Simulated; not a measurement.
# Ca4Te6Ag2, a composed functional: a self-consistent calculation at fixed positions

Program: an electronic-structure code (development build), plane waves with its own PAW datasets. The cell is a known structure type with other elements put in, at an estimated volume. It was generated, and needn't be a real material.

## Input

Lengths are in Å, energies in eV and positions fractional. Keys for the starting density, mixing and convergence are left out.

```yaml
crystal:
  lattice:
    - [-4.65451, 8.055689, 0.0]
    - [4.65451, 0.0, 4.839795]
    - [4.65451, 8.055689, 0.0]
  atoms:
    - { symbol: Ca, position: [0.24885, 0.4977, 0.75115] }
    - { symbol: Ca, position: [0.75115, 0.5023, 0.24885] }
    - { symbol: Ca, position: [0.25, 0.5, 0.25] }
    - { symbol: Ca, position: [0.75, 0.5, 0.75] }
    - { symbol: Te, position: [0.83667, 0.0, 0.32473] }
    - { symbol: Te, position: [0.16333, 0.0, 0.67527] }
    - { symbol: Te, position: [0.67527, 0.0, 0.16333] }
    - { symbol: Te, position: [0.32473, 0.0, 0.83667] }
    - { symbol: Te, position: [0.1618, 0.0, 0.1618] }
    - { symbol: Te, position: [0.8382, 0.0, 0.8382] }
    - { symbol: Ag, position: [0.66668, 0.0, 0.66668] }
    - { symbol: Ag, position: [0.33332, 0.0, 0.33332] }
kpoints:
  mp_grid: { grid: [3, 4, 3], shift: [0.5, 0.0, 0.5] }
magnetization:
  spin_polarized: false
scf:
  occupations: { method: fermi_dirac }
  lower_state_search: "off"
hamiltonian:
  pseudopotentials: { kind: paw }
  xc: { exchange: { rpbe: 0.12, rpw86: 0.88 }, correlation: pbe }
basis:
  ecutwfc: 420
```

## Result

- Free energy: -64757.5011 eV per cell, -5396.4584 eV per atom (its zero depends on the PAW datasets)
- Energy extrapolated to zero smearing: -64757.3658 eV per cell
- Valence electrons: 174
- k-points at the start of the run: 14
- Spin: not polarised

Electrons near each atom are the smooth valence density's integral over a sphere (radii in Å: Ca 1.40, Te 1.40, Ag 1.40). The spheres may overlap, only waves up to 11 Å⁻¹ are summed, and the values aren't ionic charges.

| Atom | Electrons |
|---|---|
| Ca 1 | 8.34 |
| Ca 2 | 8.34 |
| Ca 3 | 8.31 |
| Ca 4 | 8.31 |
| Te 5 | 14.32 |
| Te 6 | 14.32 |
| Te 7 | 14.32 |
| Te 8 | 14.32 |
| Te 9 | 14.30 |
| Te 10 | 14.30 |
| Ag 11 | 18.10 |
| Ag 12 | 18.10 |

Long-wave Fourier components of the smooth valence density, as its integral over the cell times exp(-iG·r), in electrons:

| h k l | d, Å | Re | Im |
|---|---|---|---|
| 1 0 1 | 8.056 | -0.03 | 0.00 |
| 0 0 1 | 6.194 | -0.67 | 0.00 |
| 0 1 1 | 6.194 | -0.67 | 0.00 |
| 1 0 0 | 6.194 | -0.67 | 0.00 |
| 1 -1 0 | 6.194 | -0.67 | 0.00 |
| 0 1 0 | 4.840 | 78.3 | 0.00 |
| 1 -1 -1 | 4.654 | 7.03 | 0.00 |
| 1 0 2 | 4.193 | 7.07 | 0.00 |
| 1 1 2 | 4.193 | 7.08 | 0.00 |
| 2 0 1 | 4.193 | 7.07 | 0.00 |
| 2 -1 1 | 4.193 | 7.08 | 0.00 |
| 1 1 1 | 4.149 | -0.77 | 0.00 |
| 1 -1 1 | 4.149 | -0.77 | 0.00 |
| 0 1 2 | 4.030 | -22.6 | 0.00 |

This state isn't known to be the ground state.
